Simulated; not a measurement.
# Lu3Pt3Mg3, PBE: a self-consistent calculation at fixed positions

Program: an electronic-structure code (development build), plane waves with its own PAW datasets. The cell is a known structure type with other elements put in, then strained and with its atoms displaced. It was generated, and needn't be a real material.

## Input

Lengths are in Å, energies in eV and positions fractional. Keys for the starting density, mixing and convergence are left out.

```yaml
crystal:
  lattice:
    - [3.599758, 6.238781, -0.003674]
    - [-3.591564, 6.23405, 0.002028]
    - [-0.003141, -0.000523, 3.964178]
  atoms:
    - { symbol: Lu, position: [0.404731, 0.593616, 0.990578] }
    - { symbol: Lu, position: [0.592384, 0.003118, 0.012245] }
    - { symbol: Lu, position: [0.993404, 0.426909, 0.014734] }
    - { symbol: Pt, position: [0.998401, 0.987988, 0.021787] }
    - { symbol: Mg, position: [0.755655, 0.23662, 0.511345] }
    - { symbol: Mg, position: [0.275802, 0.980301, 0.520768] }
    - { symbol: Mg, position: [0.00042, 0.750382, 0.521205] }
    - { symbol: Pt, position: [0.326658, 0.333277, 0.492087] }
    - { symbol: Pt, position: [0.645321, 0.680198, 0.501666] }
kpoints:
  mp_grid: { grid: [3, 3, 5], shift: [0.0, 0.5, 0.0] }
magnetization:
  spin_polarized: false
scf:
  occupations: { method: fermi_dirac }
  lower_state_search: "off"
hamiltonian:
  pseudopotentials: { kind: paw }
  xc: pbe
basis:
  ecutwfc: 420
```

## Result

- Free energy: -87545.7544 eV per cell, -9727.3060 eV per atom (its zero depends on the PAW datasets)
- Energy extrapolated to zero smearing: -87545.6547 eV per cell
- Valence electrons: 159
- k-points at the start of the run: 23
- Spin: not polarised

Electrons near each atom are the smooth valence density's integral over a sphere (radii in Å: Lu 1.40, Pt 1.40, Mg 1.40). The spheres may overlap, only waves up to 11 Å⁻¹ are summed, and the values aren't ionic charges.

| Atom | Electrons |
|---|---|
| Lu 1 | 22.94 |
| Lu 2 | 22.95 |
| Lu 3 | 22.87 |
| Pt 4 | 17.13 |
| Mg 5 | 9.20 |
| Mg 6 | 9.32 |
| Mg 7 | 9.31 |
| Pt 8 | 17.09 |
| Pt 9 | 17.12 |

Long-wave Fourier components of the smooth valence density, as its integral over the cell times exp(-iG·r), in electrons:

| h k l | d, Å | Re | Im |
|---|---|---|---|
| 1 1 0 | 6.236 | -7.03 | 3.24 |
| 1 0 0 | 6.234 | -8.22 | -0.68 |
| 0 1 0 | 6.226 | -5.47 | 5.07 |
| 0 0 1 | 3.964 | 21.6 | -1.88 |
| 2 1 0 | 3.601 | 5.52 | -16.4 |
| 1 2 0 | 3.597 | 11.3 | 23.6 |
| 1 -1 0 | 3.596 | 1.52 | 23.5 |
| 1 0 -1 | 3.347 | 4.90 | 3.59 |
| 1 1 -1 | 3.346 | 3.12 | 0.13 |
| 0 1 1 | 3.346 | -0.80 | 0.06 |
| 1 1 1 | 3.345 | 4.49 | 5.81 |
| 1 0 1 | 3.343 | 7.41 | -0.38 |
| 0 1 -1 | 3.342 | 4.13 | 2.38 |
| 2 2 0 | 3.118 | 25.8 | 1.01 |

This state isn't known to be the ground state.
